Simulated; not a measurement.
# O6W2, r2SCAN: a self-consistent calculation at fixed positions

Program: an electronic-structure code (development build), plane waves with its own PAW datasets. The cell is strained, with displaced atoms. It was generated, and needn't be a real material.

## Input

Lengths are in Å, energies in eV and positions fractional. Keys for the starting density, mixing and convergence are left out.

```yaml
crystal:
  lattice:
    - [5.65892636, -0.01502617, -0.01897337]
    - [-0.01502617, 5.64767082, 0.03360555]
    - [-0.01278432, 0.02264354, 3.81984323]
  atoms:
    - { symbol: O, position: [0.24759707, 0.24581572, 0.47579572] }
    - { symbol: O, position: [0.74990773, 0.74553476, 0.52129976] }
    - { symbol: W, position: [0.24615987, 0.25434435, 0.93375469], spin: 1.0 }
    - { symbol: W, position: [0.75113419, 0.74554852, 0.07577118], spin: 1.0 }
    - { symbol: O, position: [0.00019138, 0.99848973, 0.98928805] }
    - { symbol: O, position: [0.50727973, 0.99846151, 0.99614711] }
    - { symbol: O, position: [0.49847758, 0.49629738, 0.99769313] }
    - { symbol: O, position: [0.99966942, 0.49645935, 0.00603212] }
kpoints:
  mp_grid: { grid: [3, 3, 5], shift: [0.0, 0.5, 0.0] }
magnetization:
  spin_polarized: true
scf:
  occupations: { method: fermi_dirac, width: 0.0419 }
hamiltonian:
  pseudopotentials: { kind: paw }
  xc: r2scan
basis:
  ecutwfc: 500
```

## Result

- Free energy: -24207.1752 eV per cell, -3025.8969 eV per atom (its zero depends on the PAW datasets)
- Energy extrapolated to zero smearing: -24207.1752 eV per cell
- Valence electrons: 64
- k-points at the start of the run: 23
- Spin: collinear, with every site's spin moment under 0.01 μB

Electrons near each atom are the smooth valence density's integral over a sphere (radii in Å: O 0.95, W 1.40). The spheres may overlap, only waves up to 11 Å⁻¹ are summed, and the values aren't ionic charges.

| Atom | Electrons |
|---|---|
| O 1 | 5.85 |
| O 2 | 5.89 |
| W 3 | 12.98 |
| W 4 | 13.09 |
| O 5 | 5.69 |
| O 6 | 5.66 |
| O 7 | 5.70 |
| O 8 | 5.71 |

Long-wave Fourier components of the smooth valence density, as the integral over the cell of the density times exp(-iG·r), in electrons:

| h k l | d, Å | Re | Im |
|---|---|---|---|
| 1 0 0 | 5.659 | 0.41 | 0.20 |
| 0 1 0 | 5.647 | -0.58 | -0.16 |
| 1 -1 0 | 4.008 | 28.2 | 0.24 |
| 1 1 0 | 3.987 | -28.1 | -0.24 |
| 0 0 1 | 3.820 | 26.0 | -0.23 |
| 0 1 1 | 3.181 | 4.83 | 0.20 |
| 1 0 -1 | 3.176 | -5.05 | -0.02 |
| 1 0 1 | 3.156 | 5.30 | -0.02 |
| 0 1 -1 | 3.147 | -5.51 | -0.81 |
| 2 0 0 | 2.829 | -4.54 | -0.68 |
| 0 2 0 | 2.824 | -4.50 | 0.11 |
| 1 -1 -1 | 2.783 | 3.40 | 0.54 |
| 1 1 1 | 2.763 | -3.23 | 1.26 |
| 1 1 -1 | 2.753 | -3.02 | -0.42 |

This state isn't known to be the ground state.
